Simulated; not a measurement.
# F2LuPt2, PBEsol: a self-consistent calculation at fixed positions

Program: an electronic-structure code (development build), plane waves with its own PAW datasets. The cell is a known structure type with other elements put in, at an estimated volume, with no exact symmetry. It was generated, and needn't be a real material.

## Input

Lengths are in Å, energies in eV and positions fractional. Keys for the starting density, mixing and convergence are left out.

```yaml
crystal:
  lattice:
    - [-0.0101288, 3.9645791, 0.01623633]
    - [3.92978783, -0.0101288, 0.01816033]
    - [1.93779264, 1.95752342, -4.88627079]
  atoms:
    - { symbol: F, position: [0.368751, 0.380521, 0.264192] }
    - { symbol: F, position: [0.649627, 0.645145, 0.71978] }
    - { symbol: Lu, position: [0.980098, 0.005033, 0.99929] }
    - { symbol: Pt, position: [0.784133, 0.26363, 0.489865] }
    - { symbol: Pt, position: [0.208338, 0.754203, 0.499291] }
kpoints:
  mp_grid: { grid: [5, 5, 4], shift: [0.5, 0.5, 0.0] }
magnetization:
  spin_polarized: false
scf:
  occupations: { method: fermi_dirac, width: 0.1274 }
  lower_state_search: "off"
hamiltonian:
  pseudopotentials: { kind: paw }
  xc: pbesol
basis:
  ecutwfc: 420
```

## Result

- Free energy: -40976.1472 eV per cell, -8195.2294 eV per atom (its zero depends on the PAW datasets)
- Energy extrapolated to zero smearing: -40976.0495 eV per cell
- Valence electrons: 75
- k-points at the start of the run: 51
- Spin: not polarised

Electrons near each atom are the smooth valence density's integral over a sphere (radii in Å: F 0.96, Lu 1.40, Pt 1.40). The spheres may overlap, only waves up to 11 Å⁻¹ are summed, and the values aren't ionic charges.

| Atom | Electrons |
|---|---|
| F 1 | 6.69 |
| F 2 | 6.71 |
| Lu 3 | 22.65 |
| Pt 4 | 17.07 |
| Pt 5 | 17.09 |

Long-wave Fourier components of the smooth valence density, as its integral over the cell times exp(-iG·r), in electrons:

| h k l | d, Å | Re | Im |
|---|---|---|---|
| 0 0 1 | 4.903 | -10.2 | -1.01 |
| 1 0 0 | 3.686 | 17.4 | 2.94 |
| 1 0 1 | 3.665 | 5.62 | 2.20 |
| 0 1 0 | 3.659 | 10.3 | 0.07 |
| 0 1 1 | 3.636 | 11.4 | -0.28 |
| 1 -1 0 | 2.798 | 6.91 | 1.25 |
| 1 1 1 | 2.784 | 7.11 | 0.69 |
| 1 0 -1 | 2.532 | 18.4 | 1.03 |
| 0 1 -1 | 2.524 | 24.1 | -1.67 |
| 1 0 2 | 2.512 | 26.0 | 2.68 |
| 0 1 2 | 2.502 | 23.7 | -0.17 |
| 0 0 2 | 2.452 | 22.8 | 0.37 |
| 1 1 0 | 2.433 | 30.3 | 1.03 |
| 1 -1 1 | 2.431 | 30.8 | 4.26 |

This state isn't known to be the ground state.
